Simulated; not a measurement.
# Ca2Pd2, a composed functional: a self-consistent calculation at fixed positions

Program: an electronic-structure code (development build), plane waves with its own PAW datasets. The cell is a known structure type with other elements put in, at an estimated volume. It was generated, and needn't be a real material.

## Input

Lengths are in Å, energies in eV and positions fractional. Keys for the starting density, mixing and convergence are left out.

```yaml
crystal:
  lattice:
    - [3.87509713, 0.0, 0.0]
    - [1.93754856, -5.47030401, 0.0]
    - [0.0, 0.0, -4.44423401]
  atoms:
    - { symbol: Ca, position: [0.1424, 0.7152, 0.75] }
    - { symbol: Ca, position: [0.8576, 0.2848, 0.25] }
    - { symbol: Pd, position: [0.426, 0.148, 0.75] }
    - { symbol: Pd, position: [0.574, 0.852, 0.25] }
kpoints:
  mp_grid: { grid: [5, 4, 4], shift: [0.0, 0.5, 0.0] }
magnetization:
  spin_polarized: false
scf:
  occupations: { method: fermi_dirac }
  lower_state_search: "off"
hamiltonian:
  pseudopotentials: { kind: paw }
  xc: { exchange: { slater: 0.56, pbe: 0.44 }, correlation: pbesol }
basis:
  ecutwfc: 420
```

## Result

- Free energy: -17330.9362 eV per cell, -4332.7341 eV per atom (its zero depends on the PAW datasets)
- Energy extrapolated to zero smearing: -17330.9133 eV per cell
- Valence electrons: 56
- k-points at the start of the run: 30
- Spin: not polarised

Electrons near each atom are the smooth valence density's integral over a sphere (radii in Å: Ca 1.40, Pd 1.40). The spheres may overlap, only waves up to 11 Å⁻¹ are summed, and the values aren't ionic charges.

| Atom | Electrons |
|---|---|
| Ca 1 | 8.47 |
| Ca 2 | 8.47 |
| Pd 3 | 17.25 |
| Pd 4 | 17.25 |

Long-wave Fourier components of the smooth valence density, as the integral over the cell of the density times exp(-iG·r), in electrons:

| h k l | d, Å | Re | Im |
|---|---|---|---|
| 0 1 0 | 5.470 | 15.3 | 0.00 |
| 1 0 0 | 3.653 | -15.7 | 0.00 |
| 1 1 0 | 3.653 | -15.7 | 0.00 |
| 0 1 1 | 3.449 | 8.52 | 0.00 |
| 0 1 -1 | 3.449 | -8.52 | 0.00 |
| 1 0 1 | 2.822 | 18.2 | 0.00 |
| 1 0 -1 | 2.822 | -18.2 | 0.00 |
| 1 1 1 | 2.822 | -18.2 | 0.00 |
| 1 1 -1 | 2.822 | 18.2 | 0.00 |
| 0 2 0 | 2.735 | -15.6 | 0.00 |
| 1 2 0 | 2.656 | -12.6 | 0.00 |
| 1 -1 0 | 2.656 | -12.6 | 0.00 |
| 0 2 1 | 2.329 | 21.0 | 0.00 |
| 0 2 -1 | 2.329 | -21.0 | 0.00 |

This state isn't known to be the ground state.
